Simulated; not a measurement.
# Ba2Pt2As2, a composed functional: a self-consistent calculation at fixed positions

Program: an electronic-structure code (development build), plane waves with its own PAW datasets. The cell is a known structure type with other elements put in, at an estimated volume. It was generated, and needn't be a real material.

## Input

Lengths are in Å, energies in eV and positions fractional. Keys for the starting density, mixing and convergence are left out.

```yaml
crystal:
  lattice:
    - [2.242352, 3.883864, 0.0]
    - [-2.242352, 3.883864, 0.0]
    - [0.0, 0.0, 8.79488]
  atoms:
    - { symbol: Ba, position: [0.0, 0.0, 0.0] }
    - { symbol: Ba, position: [0.0, 0.0, 0.5] }
    - { symbol: Pt, position: [0.3333, 0.3334, 0.25] }
    - { symbol: Pt, position: [0.6666, 0.6667, 0.75] }
    - { symbol: As, position: [0.3333, 0.3334, 0.75] }
    - { symbol: As, position: [0.6666, 0.6667, 0.25] }
kpoints:
  mp_grid: { grid: [3, 3, 1], shift: [0, 0, 0] }
magnetization:
  spin_polarized: false
scf:
  occupations: { method: gaussian, width: 0.0404 }
hamiltonian:
  pseudopotentials: { kind: paw }
  xc:
    exchange: hjs_pbesol
    correlation: pbesol
    exx: { coeff: 0.333, omega: 0.228 }
basis:
  ecutwfc: 420
```

## Result

The hybrid ran on the mesh above. Its free energy and density were then corrected to a 5×5×2 mesh, by adding the change that a PBEsol run showed between the two meshes.

- Free energy: -46336.6665 eV per cell, -7722.7777 eV per atom (its zero depends on the PAW datasets)
- Valence electrons: 86
- k-points at the start of the run: 4
- Spin: not polarised

Electrons near each atom are the smooth valence density's integral over a sphere (radii in Å: Ba 1.40, Pt 1.40, As 1.40). The spheres may overlap, only waves up to 11 Å⁻¹ are summed, and the values aren't ionic charges.

| Atom | Electrons |
|---|---|
| Ba 1 | 7.37 |
| Ba 2 | 7.37 |
| Pt 3 | 17.03 |
| Pt 4 | 17.03 |
| As 5 | 14.12 |
| As 6 | 14.12 |

Long-wave Fourier components of the smooth valence density, as its integral over the cell times exp(-iG·r), in electrons:

| h k l | d, Å | Re | Im |
|---|---|---|---|
| 0 0 2 | 4.397 | -41.2 | 0.00 |
| 0 1 0 | 3.884 | -14.9 | 0.01 |
| 1 0 0 | 3.884 | -14.9 | -0.01 |
| 1 1 0 | 3.884 | -14.8 | 0.00 |
| 0 1 1 | 3.553 | -2.41 | 0.00 |
| 0 1 -1 | 3.553 | 2.41 | 0.00 |
| 1 0 1 | 3.553 | -2.41 | 0.00 |
| 1 0 -1 | 3.553 | 2.41 | 0.00 |
| 1 1 1 | 3.553 | 2.41 | 0.00 |
| 1 1 -1 | 3.553 | -2.41 | 0.00 |
| 0 1 2 | 2.911 | 26.9 | -0.01 |
| 0 1 -2 | 2.911 | 26.9 | -0.01 |
| 1 0 2 | 2.911 | 26.9 | 0.01 |
| 1 0 -2 | 2.911 | 26.9 | 0.01 |

This state isn't known to be the ground state.
